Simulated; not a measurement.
# Zr8Pd4, r2SCAN: a self-consistent calculation at fixed positions

Program: an electronic-structure code (development build), plane waves with its own PAW datasets. The cell is a slab in vacuum. It was generated, and needn't be a real material.

## Input

Lengths are in Å, energies in eV and positions fractional. Keys for the starting density, mixing and convergence are left out.

```yaml
crystal:
  lattice:
    - [3.249642, 0.0, 0.0]
    - [0.059495, -3.28858, 0.0]
    - [0.0, 0.0, 37.47864847]
  atoms:
    - { symbol: Zr, position: [0.793727, 0.740102, 0.33457242] }
    - { symbol: Zr, position: [0.36852, 0.348758, 0.47921508] }
    - { symbol: Zr, position: [0.937092, 0.775615, 0.62618275] }
    - { symbol: Zr, position: [0.581992, 0.334036, 0.7732042] }
    - { symbol: Zr, position: [0.7084, 0.721327, 0.2267958] }
    - { symbol: Zr, position: [0.335933, 0.338472, 0.38591645] }
    - { symbol: Zr, position: [0.793446, 0.80783, 0.54212132] }
    - { symbol: Zr, position: [0.515106, 0.309371, 0.68619637] }
    - { symbol: Pd, position: [0.1808, 0.311103, 0.27855933] }
    - { symbol: Pd, position: [0.670307, 0.798048, 0.42714955] }
    - { symbol: Pd, position: [0.372799, 0.280843, 0.58002988] }
    - { symbol: Pd, position: [0.953377, 0.809927, 0.72761728] }
kpoints:
  mp_grid: { grid: [6, 6, 1], shift: [0.5, 0.5, 0.0] }
magnetization:
  spin_polarized: false
scf:
  occupations: { method: fermi_dirac }
  lower_state_search: "off"
hamiltonian:
  pseudopotentials: { kind: paw }
  xc: r2scan
efield:
  axis: 3
  dipole_correction: true
basis:
  ecutwfc: 500
```

## Result

- Free energy: -61503.4019 eV per cell, -5125.2835 eV per atom (its zero depends on the PAW datasets)
- Energy extrapolated to zero smearing: -61503.1717 eV per cell
- Valence electrons: 168
- k-points at the start of the run: 18
- Spin: not polarised

Electrons near each atom are the smooth valence density's integral over a sphere (radii in Å: Zr 1.40, Pd 1.40). The spheres may overlap, only waves up to 11 Å⁻¹ are summed, and the values aren't ionic charges.

| Atom | Electrons |
|---|---|
| Zr 1 | 10.05 |
| Zr 2 | 9.96 |
| Zr 3 | 10.04 |
| Zr 4 | 9.95 |
| Zr 5 | 9.80 |
| Zr 6 | 10.32 |
| Zr 7 | 10.15 |
| Zr 8 | 10.08 |
| Pd 9 | 17.25 |
| Pd 10 | 17.59 |
| Pd 11 | 17.65 |
| Pd 12 | 17.60 |

Long-wave Fourier components of the smooth valence density, as the integral over the cell of the density times exp(-iG·r), in electrons:

| h k l | d, Å | Re | Im |
|---|---|---|---|
| 0 0 1 | 37.479 | -85.5 | 3.75 |
| 0 0 2 | 18.739 | -26.8 | -0.79 |
| 0 0 3 | 12.493 | 20.0 | -2.89 |
| 0 0 4 | 9.370 | 21.2 | -0.22 |
| 0 0 5 | 7.496 | 5.77 | 5.05 |
| 0 0 6 | 6.246 | -41.4 | -2.94 |
| 0 0 7 | 5.354 | 27.0 | -3.24 |
| 0 0 8 | 4.685 | -3.34 | 4.89 |
| 0 0 9 | 4.164 | -0.58 | -2.15 |
| 0 0 10 | 3.748 | 1.27 | 0.93 |
| 0 0 11 | 3.407 | -0.74 | -1.40 |
| 0 1 0 | 3.289 | -9.81 | 2.54 |
| 0 1 1 | 3.276 | 3.36 | 5.26 |
| 0 1 -1 | 3.276 | 2.40 | -7.96 |

This state isn't known to be the ground state.
